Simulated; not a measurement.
# Sn2La2Ag2, HSE06: a self-consistent calculation at fixed positions

Program: an electronic-structure code (development build), plane waves with its own PAW datasets. The cell is a known structure type with other elements put in, at an estimated volume. It was generated, and needn't be a real material.

## Input

Lengths are in Å, energies in eV and positions fractional. Keys for the starting density, mixing and convergence are left out.

```yaml
crystal:
  lattice:
    - [4.796998, 0.0, 0.0]
    - [-2.398499, 4.154324, 0.0]
    - [0.0, 0.0, 7.484765]
  atoms:
    - { symbol: Sn, position: [0.3333, 0.6667, 0.279] }
    - { symbol: Sn, position: [0.6666, 0.3333, 0.779] }
    - { symbol: La, position: [0.0, 0.0, 0.0] }
    - { symbol: La, position: [0.0, 0.0, 0.5] }
    - { symbol: Ag, position: [0.3333, 0.6667, 0.685] }
    - { symbol: Ag, position: [0.6666, 0.3333, 0.185] }
kpoints:
  mp_grid: { grid: [3, 3, 1], shift: [0, 0, 0] }
magnetization:
  spin_polarized: false
scf:
  occupations: { method: cold, width: 0.0561 }
hamiltonian:
  pseudopotentials: { kind: paw }
  xc: hse06
basis:
  ecutwfc: 420
```

## Result

The hybrid ran on the mesh above. Its free energy and density were then corrected to a 4×4×3 mesh, by adding the change that a PBE run showed between the two meshes.

- Free energy: -39757.6729 eV per cell, -6626.2788 eV per atom (its zero depends on the PAW datasets)
- Valence electrons: 88
- k-points at the start of the run: 4
- Spin: not polarised

Electrons near each atom are the smooth valence density's integral over a sphere (radii in Å: Sn 1.40, La 1.40, Ag 1.40). The spheres may overlap, only waves up to 11 Å⁻¹ are summed, and the values aren't ionic charges.

| Atom | Electrons |
|---|---|
| Sn 1 | 12.40 |
| Sn 2 | 12.40 |
| La 3 | 8.20 |
| La 4 | 8.20 |
| Ag 5 | 18.21 |
| Ag 6 | 18.21 |

Long-wave Fourier components of the smooth valence density, as its integral over the cell times exp(-iG·r), in electrons:

| h k l | d, Å | Re | Im |
|---|---|---|---|
| 0 1 0 | 4.154 | -13.3 | 0.00 |
| 1 0 0 | 4.154 | -13.3 | -0.01 |
| 1 -1 0 | 4.154 | -13.3 | -0.01 |
| 0 0 2 | 3.742 | -27.0 | -14.2 |
| 0 1 1 | 3.632 | -6.50 | -12.8 |
| 0 1 -1 | 3.632 | 6.50 | -12.8 |
| 1 0 1 | 3.632 | 6.50 | 12.8 |
| 1 0 -1 | 3.632 | -6.50 | 12.8 |
| 1 -1 1 | 3.632 | -6.50 | -12.8 |
| 1 -1 -1 | 3.632 | 6.50 | -12.8 |
| 0 1 2 | 2.780 | 22.1 | 5.94 |
| 0 1 -2 | 2.780 | 22.1 | -5.94 |
| 1 0 2 | 2.780 | 22.1 | 5.95 |
| 1 0 -2 | 2.780 | 22.1 | -5.94 |

This state isn't known to be the ground state.
